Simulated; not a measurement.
# Cs4Hg4Br12, r2SCAN: a self-consistent calculation at fixed positions

Program: an electronic-structure code (development build), plane waves with its own PAW datasets. The cell is strained, with displaced atoms. It was generated, and needn't be a real material.

## Input

Lengths are in Å, energies in eV and positions fractional. Keys for the starting density, mixing and convergence are left out.

```yaml
crystal:
  lattice:
    - [5.751762, -0.00204, -5.76866]
    - [-0.008704, 11.427887, -0.004624]
    - [5.662557, -0.006664, 5.679455]
  atoms:
    - { symbol: Cs, position: [0.015095, 0.997467, 0.0096] }
    - { symbol: Cs, position: [0.996763, 0.503297, 0.005321] }
    - { symbol: Cs, position: [0.508681, 0.002727, 0.475596] }
    - { symbol: Cs, position: [0.485406, 0.489676, 0.47578] }
    - { symbol: Hg, position: [0.988938, 0.260488, 0.496915] }
    - { symbol: Hg, position: [0.021413, 0.743168, 0.515037] }
    - { symbol: Hg, position: [0.515784, 0.248601, 0.020786] }
    - { symbol: Hg, position: [0.519038, 0.715993, 0.007062] }
    - { symbol: Br, position: [0.242921, 0.238002, 0.760864] }
    - { symbol: Br, position: [0.255412, 0.757039, 0.730788] }
    - { symbol: Br, position: [0.7196, 0.240194, 0.225602] }
    - { symbol: Br, position: [0.748038, 0.740493, 0.256362] }
    - { symbol: Br, position: [0.00238, 0.0028, 0.506697] }
    - { symbol: Br, position: [0.999261, 0.517833, 0.508462] }
    - { symbol: Br, position: [0.507024, 0.993745, 0.964402] }
    - { symbol: Br, position: [0.504884, 0.498248, 0.99473] }
    - { symbol: Br, position: [0.262382, 0.244928, 0.259315] }
    - { symbol: Br, position: [0.243938, 0.748934, 0.268038] }
    - { symbol: Br, position: [0.719578, 0.238381, 0.756501] }
    - { symbol: Br, position: [0.781176, 0.761127, 0.771422] }
kpoints:
  mp_grid: { grid: [3, 2, 3], shift: [0.0, 0.5, 0.0] }
magnetization:
  spin_polarized: false
scf:
  occupations: { method: fermi_dirac }
  lower_state_search: "off"
hamiltonian:
  pseudopotentials: { kind: paw }
  xc: r2scan
basis:
  ecutwfc: 500
```

## Result

- Free energy: -111590.9835 eV per cell, -5579.5492 eV per atom (its zero depends on the PAW datasets)
- Energy extrapolated to zero smearing: -111590.9459 eV per cell
- Valence electrons: 200
- k-points at the start of the run: 9
- Spin: not polarised

Electrons near each atom are the smooth valence density's integral over a sphere (radii in Å: Cs 1.40, Hg 1.40, Br 1.40). The spheres may overlap, only waves up to 11 Å⁻¹ are summed, and the values aren't ionic charges.

| Atom | Electrons |
|---|---|
| Cs 1 | 6.66 |
| Cs 2 | 6.66 |
| Cs 3 | 6.66 |
| Cs 4 | 6.66 |
| Hg 5 | 18.31 |
| Hg 6 | 18.48 |
| Hg 7 | 18.56 |
| Hg 8 | 18.41 |
| Br 9 | 6.02 |
| Br 10 | 6.09 |
| Br 11 | 6.23 |
| Br 12 | 6.06 |
| Br 13 | 6.02 |
| Br 14 | 6.10 |
| Br 15 | 6.02 |
| Br 16 | 6.14 |
| Br 17 | 6.05 |
| Br 18 | 6.07 |
| Br 19 | 6.06 |
| Br 20 | 6.05 |

Long-wave Fourier components of the smooth valence density, as its integral over the cell times exp(-iG·r), in electrons:

| h k l | d, Å | Re | Im |
|---|---|---|---|
| 0 1 0 | 11.428 | -3.86 | 0.10 |
| 1 0 0 | 8.146 | -1.40 | 2.04 |
| 0 0 1 | 8.020 | 0.30 | -2.48 |
| 1 -1 0 | 6.635 | -1.56 | -5.34 |
| 1 1 0 | 6.632 | 4.63 | 4.81 |
| 0 1 -1 | 6.570 | 1.81 | -4.16 |
| 0 1 1 | 6.560 | -5.21 | 0.57 |
| 1 0 -1 | 5.723 | -65.6 | 1.77 |
| 0 2 0 | 5.714 | -63.8 | -9.13 |
| 1 0 1 | 5.707 | -64.5 | 14.0 |
| 1 1 -1 | 5.119 | 1.41 | -0.76 |
| 1 -1 -1 | 5.116 | 9.40 | 0.08 |
| 1 -1 1 | 5.109 | 9.76 | -3.08 |
| 1 1 1 | 5.102 | 0.17 | -2.82 |

This state isn't known to be the ground state.
